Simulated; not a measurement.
# Ba2Ti2O6, r2SCAN +U: a self-consistent calculation at fixed positions

Program: an electronic-structure code (development build), plane waves with its own PAW datasets. The cell matches entry 9014230 of the Crystallography Open Database, at 0.968 times its volume per atom.

## Input

Lengths are in Å, energies in eV and positions fractional. Keys for the starting density, mixing and convergence are left out.

```yaml
crystal:
  lattice:
    - [3.97153591, 0.0110299, 3.96044666]
    - [0.01105958, 3.96045655, 0.0]
    - [3.94941675, -0.0110299, -3.96044666]
  atoms:
    - { symbol: Ba, position: [0.0, 0.0, 0.0] }
    - { symbol: Ba, position: [0.5, 0.0, 0.5] }
    - { symbol: Ti, position: [0.488, 0.488, 0.0] }
    - { symbol: Ti, position: [0.988, 0.488, 0.5] }
    - { symbol: O, position: [0.26555, 0.5116, 0.24605] }
    - { symbol: O, position: [0.76555, 0.5116, 0.74605] }
    - { symbol: O, position: [0.26555, 0.5116, 0.75395] }
    - { symbol: O, position: [0.76555, 0.5116, 0.25395] }
    - { symbol: O, position: [0.0116, 0.0195, 0.5] }
    - { symbol: O, position: [0.5116, 0.0195, 0.0] }
kpoints:
  mp_grid: { grid: [3, 5, 3], shift: [0.0, 0.0, 0.0] }
magnetization:
  spin_polarized: true
scf:
  occupations: { method: fermi_dirac, width: 0.0703 }
hamiltonian:
  pseudopotentials: { kind: paw }
  xc: r2scan
  hubbard: { projectors: atomic, sites: [{ species: Ti, l: d, u_eff: 3.99 }] }
basis:
  ecutwfc: 500
```

## Result

- Free energy: -20358.4779 eV per cell, -2035.8478 eV per atom (its zero depends on the PAW datasets)
- Energy extrapolated to zero smearing: -20358.4779 eV per cell
- Valence electrons: 80
- k-points at the start of the run: 16
- Spin: collinear, with every site's spin moment under 0.01 μB

Electrons near each atom are the smooth valence density's integral over a sphere (radii in Å: Ba 1.40, Ti 1.40, O 0.95). The spheres may overlap, only waves up to 11 Å⁻¹ are summed, and the values aren't ionic charges.

| Atom | Electrons |
|---|---|
| Ba 1 | 7.46 |
| Ba 2 | 7.46 |
| Ti 3 | 12.00 |
| Ti 4 | 12.00 |
| O 5 | 5.79 |
| O 6 | 5.79 |
| O 7 | 5.79 |
| O 8 | 5.79 |
| O 9 | 5.79 |
| O 10 | 5.79 |

Long-wave Fourier components of the smooth valence density, as its integral over the cell times exp(-iG·r), in electrons:

| h k l | d, Å | Re | Im |
|---|---|---|---|
| 1 0 1 | 3.960 | -17.0 | -1.08 |
| 1 0 -1 | 3.960 | -17.0 | -1.08 |
| 0 1 0 | 3.960 | -17.0 | -1.08 |
| 2 0 0 | 2.804 | 10.9 | 4.24 |
| 1 1 1 | 2.804 | 10.8 | 4.24 |
| 1 1 -1 | 2.804 | 10.8 | 4.24 |
| 0 0 2 | 2.797 | 10.7 | 0.00 |
| 1 -1 1 | 2.797 | 10.7 | 0.00 |
| 1 -1 -1 | 2.797 | 10.7 | 0.00 |
| 2 1 0 | 2.293 | 13.6 | -8.43 |
| 0 1 2 | 2.284 | 14.0 | -2.82 |
| 0 1 -2 | 2.284 | 14.0 | -2.82 |
| 2 -1 0 | 2.284 | 14.0 | -2.82 |
| 2 0 2 | 1.980 | 28.9 | -1.87 |

This state isn't known to be the ground state.
